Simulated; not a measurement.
# Cs2I6Ta2, a composed functional: a self-consistent calculation at fixed positions

Program: an electronic-structure code (development build), plane waves with its own PAW datasets. The cell is a known structure type with other elements put in, at an estimated volume. It was generated, and needn't be a real material.

## Input

Lengths are in Å, energies in eV and positions fractional. Keys for the starting density, mixing and convergence are left out.

```yaml
crystal:
  lattice:
    - [4.074343, 7.056969, 0.0]
    - [-4.074343, 7.056969, 0.0]
    - [0.0, 0.0, 6.794584]
  atoms:
    - { symbol: Cs, position: [0.3333, 0.3334, 0.25] }
    - { symbol: Cs, position: [0.6666, 0.6667, 0.75] }
    - { symbol: I, position: [0.169, 0.662, 0.75] }
    - { symbol: I, position: [0.338, 0.831, 0.25] }
    - { symbol: I, position: [0.169, 0.169, 0.75] }
    - { symbol: I, position: [0.831, 0.338, 0.25] }
    - { symbol: I, position: [0.662, 0.169, 0.75] }
    - { symbol: I, position: [0.831, 0.831, 0.25] }
    - { symbol: Ta, position: [0.0, 0.0, 0.0] }
    - { symbol: Ta, position: [0.0, 0.0, 0.5] }
kpoints:
  mp_grid: { grid: [2, 2, 2], shift: [0, 0, 0] }
magnetization:
  spin_polarized: false
scf:
  occupations: { method: fermi_dirac }
hamiltonian:
  pseudopotentials: { kind: paw }
  xc: { exchange: pbe, correlation: pbe, exx: { coeff: 0.055 } }
basis:
  ecutwfc: 420
```

## Result

The hybrid ran on the mesh above. Its free energy and density were then corrected to a 3×3×3 mesh, by adding the change that a PBE run showed between the two meshes.

- Free energy: -76293.9655 eV per cell, -7629.3965 eV per atom (its zero depends on the PAW datasets)
- Valence electrons: 146
- k-points at the start of the run: 6
- Spin: not polarised

Electrons near each atom are the smooth valence density's integral over a sphere (radii in Å: Cs 1.40, I 1.40, Ta 1.40). The spheres may overlap, only waves up to 11 Å⁻¹ are summed, and the values aren't ionic charges.

| Atom | Electrons |
|---|---|
| Cs 1 | 6.68 |
| Cs 2 | 6.68 |
| I 3 | 15.13 |
| I 4 | 15.13 |
| I 5 | 15.13 |
| I 6 | 15.13 |
| I 7 | 15.13 |
| I 8 | 15.13 |
| Ta 9 | 10.97 |
| Ta 10 | 10.97 |

Long-wave Fourier components of the smooth valence density, as its integral over the cell times exp(-iG·r), in electrons:

| h k l | d, Å | Re | Im |
|---|---|---|---|
| 0 1 0 | 7.057 | 29.2 | 0.00 |
| 1 0 0 | 7.057 | 29.2 | 0.00 |
| 1 1 0 | 7.057 | 29.2 | 0.00 |
| 0 1 1 | 4.895 | 14.7 | 0.00 |
| 0 1 -1 | 4.895 | -14.7 | 0.00 |
| 1 0 1 | 4.895 | 14.7 | 0.00 |
| 1 0 -1 | 4.895 | -14.7 | 0.00 |
| 1 1 1 | 4.895 | -14.7 | 0.00 |
| 1 1 -1 | 4.895 | 14.7 | 0.00 |
| 1 -1 0 | 4.074 | 1.64 | 0.01 |
| 1 2 0 | 4.074 | 1.64 | 0.00 |
| 2 1 0 | 4.074 | 1.64 | 0.00 |
| 0 2 0 | 3.529 | -22.8 | 0.00 |
| 2 0 0 | 3.529 | -22.8 | 0.00 |

This state isn't known to be the ground state.
